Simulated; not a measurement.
# Au2Br6Cs2, PBE: a self-consistent calculation at fixed positions

Program: an electronic-structure code (development build), plane waves with its own PAW datasets. The cell is disordered. It was generated, and needn't be a real material.

## Input

Lengths are in Å, energies in eV and positions fractional. Keys for the starting density, mixing and convergence are left out.

```yaml
crystal:
  lattice:
    - [7.683329, -0.991729, -0.27093]
    - [-0.123805, 6.783866, 0.765201]
    - [1.751106, -0.014742, 7.066179]
  atoms:
    - { symbol: Au, position: [0.691751, 0.674997, 0.919891] }
    - { symbol: Au, position: [0.140942, 0.091913, 0.903156] }
    - { symbol: Br, position: [0.528989, 0.229703, 0.736766] }
    - { symbol: Br, position: [0.767577, 0.505279, 0.434207] }
    - { symbol: Br, position: [0.727379, 0.092687, 0.00387] }
    - { symbol: Br, position: [0.055468, 0.611838, 0.055604] }
    - { symbol: Br, position: [0.938615, 0.422654, 0.74373] }
    - { symbol: Br, position: [0.411424, 0.274103, 0.384437] }
    - { symbol: Cs, position: [0.944809, 0.037468, 0.428033] }
    - { symbol: Cs, position: [0.375971, 0.740824, 0.592612] }
kpoints:
  mp_grid: { grid: [3, 3, 3], shift: [0.0, 0.5, 0.0] }
magnetization:
  spin_polarized: false
scf:
  occupations: { method: fermi_dirac }
  lower_state_search: "off"
hamiltonian:
  pseudopotentials: { kind: paw }
  xc: pbe
basis:
  ecutwfc: 420
```

## Result

- Free energy: -54340.8818 eV per cell, -5434.0882 eV per atom (its zero depends on the PAW datasets)
- Energy extrapolated to zero smearing: -54340.7556 eV per cell
- Valence electrons: 98
- k-points at the start of the run: 14
- Spin: not polarised

Electrons near each atom are the smooth valence density's integral over a sphere (radii in Å: Au 1.40, Br 1.40, Cs 1.40). The spheres may overlap, only waves up to 11 Å⁻¹ are summed, and the values aren't ionic charges.

| Atom | Electrons |
|---|---|
| Au 1 | 17.52 |
| Au 2 | 17.55 |
| Br 3 | 5.92 |
| Br 4 | 5.96 |
| Br 5 | 5.92 |
| Br 6 | 5.93 |
| Br 7 | 5.96 |
| Br 8 | 5.98 |
| Cs 9 | 6.68 |
| Cs 10 | 6.68 |

Long-wave Fourier components of the smooth valence density, as its integral over the cell times exp(-iG·r), in electrons:

| h k l | d, Å | Re | Im |
|---|---|---|---|
| 1 0 0 | 7.471 | 6.46 | 10.2 |
| 0 0 1 | 7.058 | 18.0 | 22.2 |
| 0 1 0 | 6.688 | 2.00 | -2.46 |
| 1 0 1 | 5.822 | 9.18 | 4.34 |
| 1 -1 0 | 5.481 | 20.3 | -10.5 |
| 0 1 1 | 5.226 | 5.36 | 7.74 |
| 1 0 -1 | 4.639 | 8.34 | 5.51 |
| 1 1 0 | 4.600 | -5.20 | -20.1 |
| 0 1 -1 | 4.553 | 6.19 | 4.49 |
| 1 -1 1 | 4.441 | 16.6 | 3.62 |
| 1 1 1 | 4.342 | 4.24 | -15.3 |
| 1 -1 -1 | 4.225 | 13.1 | -7.11 |
| 2 0 0 | 3.736 | -6.04 | -13.4 |
| 2 0 1 | 3.657 | -1.76 | -33.6 |

This state isn't known to be the ground state.
